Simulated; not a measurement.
# MgCl2O2H4Ti2Gd2Si2, RPBE: a self-consistent calculation at fixed positions

Program: an electronic-structure code (development build), plane waves with its own PAW datasets. The cell is a stack of two films. It was generated, and needn't be a real material.

## Input

Lengths are in Å, energies in eV and positions fractional. Keys for the starting density, mixing and convergence are left out.

```yaml
crystal:
  lattice:
    - [3.815685, 0.040517, -0.062571]
    - [0.234427, -4.887195, -0.04871]
    - [-0.224126, 0.125543, 13.672084]
  atoms:
    - { symbol: Mg, position: [0.849047, 0.367311, 0.303001] }
    - { symbol: Cl, position: [0.33861, 0.577067, 0.411678] }
    - { symbol: Cl, position: [0.373302, 0.167155, 0.196696] }
    - { symbol: O, position: [0.892136, 0.089888, 0.407258] }
    - { symbol: O, position: [0.810473, 0.64203, 0.199432] }
    - { symbol: H, position: [0.611497, 0.238885, 0.032627] }
    - { symbol: H, position: [0.053464, 0.949764, 0.404255] }
    - { symbol: H, position: [0.940324, 0.658166, 0.130145] }
    - { symbol: H, position: [0.666343, 0.802821, 0.2013] }
    - { symbol: Ti, position: [0.846974, 0.147953, 0.905704] }
    - { symbol: Ti, position: [0.345433, 0.655727, 0.905332] }
    - { symbol: Gd, position: [0.835625, 0.658727, 0.734314] }
    - { symbol: Gd, position: [0.343523, 0.153834, 0.587805] }
    - { symbol: Si, position: [0.854923, 0.657819, 0.536398] }
    - { symbol: Si, position: [0.34236, 0.151484, 0.785378] }
kpoints:
  mp_grid: { grid: [5, 4, 2], shift: [0.5, 0.0, 0.5] }
magnetization:
  spin_polarized: false
scf:
  occupations: { method: fermi_dirac }
  lower_state_search: "off"
hamiltonian:
  pseudopotentials: { kind: paw }
  xc: rpbe
basis:
  ecutwfc: 420
```

## Result

- Free energy: -30256.5806 eV per cell, -2017.1054 eV per atom (its zero depends on the PAW datasets)
- Energy extrapolated to zero smearing: -30255.7538 eV per cell
- Valence electrons: 108
- k-points at the start of the run: 20
- Spin: not polarised

Electrons near each atom are the smooth valence density's integral over a sphere (radii in Å: Mg 1.40, Cl 1.28, O 0.95, H 0.66, Ti 1.40, Gd 1.40, Si 1.40). The spheres may overlap, only waves up to 11 Å⁻¹ are summed, and the values aren't ionic charges.

| Atom | Electrons |
|---|---|
| Mg 1 | 9.29 |
| Cl 2 | 6.30 |
| Cl 3 | 6.28 |
| O 4 | 5.89 |
| O 5 | 5.98 |
| H 6 | 0.58 |
| H 7 | 1.26 |
| H 8 | 0.77 |
| H 9 | 1.13 |
| Ti 10 | 10.76 |
| Ti 11 | 10.59 |
| Gd 12 | 15.94 |
| Gd 13 | 15.83 |
| Si 14 | 3.08 |
| Si 15 | 3.46 |

Long-wave Fourier components of the smooth valence density, as its integral over the cell times exp(-iG·r), in electrons:

| h k l | d, Å | Re | Im |
|---|---|---|---|
| 0 0 1 | 13.665 | -8.75 | 13.6 |
| 0 0 2 | 6.832 | -11.9 | 10.7 |
| 0 1 0 | 4.889 | -4.87 | -6.12 |
| 0 1 -1 | 4.631 | 6.80 | 4.79 |
| 0 1 1 | 4.576 | -13.0 | 11.4 |
| 0 0 3 | 4.555 | -2.81 | 17.2 |
| 0 1 -2 | 4.011 | 14.9 | -3.73 |
| 0 1 2 | 3.941 | 11.3 | -14.6 |
| 1 0 0 | 3.812 | 4.59 | 8.41 |
| 1 0 -1 | 3.702 | -3.72 | 8.24 |
| 1 0 1 | 3.642 | 3.55 | 3.81 |
| 0 0 4 | 3.416 | -8.36 | 12.3 |
| 1 0 -2 | 3.375 | -1.96 | -27.3 |
| 0 1 -3 | 3.364 | -22.2 | -12.0 |

This state isn't known to be the ground state.
